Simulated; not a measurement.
# Bi2F2Rh2, a composed functional: a self-consistent calculation at fixed positions

Program: an electronic-structure code (development build), plane waves with its own PAW datasets. The cell is a known structure type with other elements put in, at an estimated volume. It was generated, and needn't be a real material.

## Input

Lengths are in Å, energies in eV and positions fractional. Keys for the starting density, mixing and convergence are left out.

```yaml
crystal:
  lattice:
    - [3.83345866, 0.0, 0.0]
    - [0.0, 3.83345866, 0.0]
    - [0.0, 0.0, 6.36256193]
  atoms:
    - { symbol: Bi, position: [0.0, 0.5, 0.2077] }
    - { symbol: Bi, position: [0.5, 0.0, 0.7923] }
    - { symbol: F, position: [0.0, 0.5, 0.6524] }
    - { symbol: F, position: [0.5, 0.0, 0.3476] }
    - { symbol: Rh, position: [0.0, 0.0, 0.0] }
    - { symbol: Rh, position: [0.5, 0.5, 0.0] }
kpoints:
  mp_grid: { grid: [5, 5, 3], shift: [0.0, 0.0, 0.0] }
magnetization:
  spin_polarized: false
scf:
  occupations: { method: fermi_dirac }
  lower_state_search: "off"
hamiltonian:
  pseudopotentials: { kind: paw }
  xc:
    exchange: { pbe: { weight: 1.0, kappa: 0.981, mu: 0.1845 } }
    correlation: { pbe: { weight: 1.0, beta: 0.0665 } }
basis:
  ecutwfc: 420
```

## Result

- Free energy: -39040.5369 eV per cell, -6506.7562 eV per atom (its zero depends on the PAW datasets)
- Energy extrapolated to zero smearing: -39040.4820 eV per cell
- Valence electrons: 78
- k-points at the start of the run: 12
- Spin: not polarised

Electrons near each atom are the smooth valence density's integral over a sphere (radii in Å: Bi 1.40, F 0.96, Rh 1.40). The spheres may overlap, only waves up to 11 Å⁻¹ are summed, and the values aren't ionic charges.

| Atom | Electrons |
|---|---|
| Bi 1 | 13.58 |
| Bi 2 | 13.58 |
| F 3 | 6.61 |
| F 4 | 6.61 |
| Rh 5 | 17.40 |
| Rh 6 | 17.40 |

Long-wave Fourier components of the smooth valence density, as its integral over the cell times exp(-iG·r), in electrons:

| h k l | d, Å | Re | Im |
|---|---|---|---|
| 0 0 1 | 6.363 | 29.4 | 0.00 |
| 0 1 1 | 3.284 | 0.00 | 7.20 |
| 0 1 -1 | 3.284 | 0.00 | -7.20 |
| 1 0 1 | 3.284 | 0.00 | -7.20 |
| 1 0 -1 | 3.284 | 0.00 | 7.20 |
| 0 0 2 | 3.181 | 4.50 | 0.00 |
| 1 1 0 | 2.711 | -4.68 | 0.00 |
| 1 -1 0 | 2.711 | -4.68 | 0.00 |
| 1 1 1 | 2.494 | 20.3 | 0.00 |
| 1 1 -1 | 2.494 | 20.3 | 0.00 |
| 1 -1 1 | 2.494 | 20.3 | 0.00 |
| 1 -1 -1 | 2.494 | 20.3 | 0.00 |
| 0 1 2 | 2.448 | 0.00 | 15.4 |
| 0 1 -2 | 2.448 | 0.00 | -15.4 |

This state isn't known to be the ground state.
